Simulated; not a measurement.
# Mn2Se2, PBEsol +U: a self-consistent calculation at fixed positions

Program: an electronic-structure code (development build), plane waves with its own PAW datasets. The cell is a known structure type with other elements put in, at an estimated volume. It was generated, and needn't be a real material.

## Input

Lengths are in Å, energies in eV and positions fractional. Keys for the starting density, mixing and convergence are left out.

```yaml
crystal:
  lattice:
    - [2.71957027, 2.71957027, 0.0]
    - [-2.71957027, 2.71957027, 0.0]
    - [0.0, 0.0, 5.43914055]
  atoms:
    - { symbol: Mn, position: [0.0, 0.0, 0.0], spin: 5.0 }
    - { symbol: Mn, position: [0.5, 0.5, 0.5], spin: 5.0 }
    - { symbol: Se, position: [0.0, 0.0, 0.5] }
    - { symbol: Se, position: [0.5, 0.5, 0.0] }
kpoints:
  mp_grid: { grid: [5, 5, 4], shift: [0.0, 0.0, 0.5] }
magnetization:
  spin_polarized: true
scf:
  occupations: { method: gaussian, width: 0.0146 }
  lower_state_search: full
hamiltonian:
  pseudopotentials: { kind: paw }
  xc: pbesol
  hubbard:
    projectors: all-electron-ortho-atomic
    sites: [{ species: Mn, l: d, u_eff: 1.8 }]
basis:
  ecutwfc: 420
```

## Result

- Free energy: -18585.9578 eV per cell, -4646.4895 eV per atom (its zero depends on the PAW datasets)
- Energy extrapolated to zero smearing: -18585.9578 eV per cell
- Valence electrons: 62
- k-points at the start of the run: 50 (the crystal's symmetry wasn't imposed)
- Spin: collinear
- Total spin moment of the cell: about 0.0 μB

Electrons near each atom are the smooth valence density's integral over a sphere (radii in Å: Mn 1.40, Se 1.40). The spheres may overlap, only waves up to 11 Å⁻¹ are summed, and the values aren't ionic charges. The spin moments are the program's own, from other spheres that don't overlap.

| Atom | Electrons | Spin moment, μB |
|---|---|---|
| Mn 1 | 13.90 | -4.43 |
| Mn 2 | 13.90 | 4.43 |
| Se 3 | 15.14 | 0.04 |
| Se 4 | 15.14 | -0.04 |

Long-wave Fourier components of the smooth valence density, as its integral over the cell times exp(-iG·r), in electrons:

| h k l | d, Å | Re | Im |
|---|---|---|---|
| 0 1 1 | 3.140 | -1.38 | 0.00 |
| 0 1 -1 | 3.140 | -1.38 | 0.00 |
| 1 0 1 | 3.140 | -1.38 | 0.00 |
| 1 0 -1 | 3.140 | -1.38 | 0.00 |
| 0 0 2 | 2.720 | 39.7 | 0.00 |
| 1 1 0 | 2.720 | 39.7 | 0.00 |
| 1 -1 0 | 2.720 | 39.7 | 0.00 |
| 1 1 2 | 1.923 | 29.4 | 0.00 |
| 1 1 -2 | 1.923 | 29.4 | 0.00 |
| 1 -1 2 | 1.923 | 29.4 | 0.00 |
| 1 -1 -2 | 1.923 | 29.4 | 0.00 |
| 0 2 0 | 1.923 | 29.4 | 0.00 |
| 2 0 0 | 1.923 | 29.4 | 0.00 |
| 0 1 3 | 1.640 | -0.39 | 0.00 |

This state isn't known to be the ground state.
